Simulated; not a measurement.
# NaI, PBE: a self-consistent calculation at fixed positions

Program: an electronic-structure code (development build), plane waves with its own PAW datasets. The cell is a known structure type with other elements put in, at an estimated volume. It was generated, and needn't be a real material.

## Input

Lengths are in Å, energies in eV and positions fractional. Keys for the starting density, mixing and convergence are left out.

```yaml
crystal:
  lattice:
    - [0.0, 3.215768, 3.215768]
    - [3.215768, 0.0, 3.215768]
    - [3.215768, 3.215768, 0.0]
  atoms:
    - { symbol: Na, position: [0.0, 0.0, 0.0] }
    - { symbol: I, position: [0.5, 0.5, 0.5] }
kpoints:
  mp_grid: { grid: [5, 5, 5], shift: [0.0, 0.0, 0.0] }
magnetization:
  spin_polarized: false
scf:
  occupations: { method: fermi_dirac }
  lower_state_search: "off"
hamiltonian:
  pseudopotentials: { kind: paw }
  xc: pbe
basis:
  ecutwfc: 420
```

## Result

- Free energy: -9001.8771 eV per cell, -4500.9385 eV per atom (its zero depends on the PAW datasets)
- Energy extrapolated to zero smearing: -9001.8771 eV per cell
- Valence electrons: 26
- k-points at the start of the run: 10
- Spin: not polarised

Electrons near each atom are the smooth valence density's integral over a sphere (radii in Å: Na 1.40, I 1.40). The spheres may overlap, only waves up to 11 Å⁻¹ are summed, and the values aren't ionic charges.

| Atom | Electrons |
|---|---|
| Na 1 | 8.19 |
| I 2 | 15.16 |

Long-wave Fourier components of the smooth valence density, as its integral over the cell times exp(-iG·r), in electrons:

| h k l | d, Å | Re | Im |
|---|---|---|---|
| 0 1 0 | 3.713 | -4.79 | 0.00 |
| 1 0 0 | 3.713 | -4.79 | 0.00 |
| 0 0 1 | 3.713 | -4.79 | 0.00 |
| 1 1 1 | 3.713 | -4.79 | 0.00 |
| 0 1 1 | 3.216 | 17.5 | 0.00 |
| 1 0 1 | 3.216 | 17.5 | 0.00 |
| 1 1 0 | 3.216 | 17.5 | 0.00 |
| 1 -1 0 | 2.274 | 13.4 | 0.00 |
| 0 1 -1 | 2.274 | 13.4 | 0.00 |
| 1 0 -1 | 2.274 | 13.4 | 0.00 |
| 1 1 2 | 2.274 | 13.4 | 0.00 |
| 1 2 1 | 2.274 | 13.4 | 0.00 |
| 2 1 1 | 2.274 | 13.4 | 0.00 |
| 1 -1 1 | 1.939 | -0.96 | 0.00 |

This state isn't known to be the ground state.
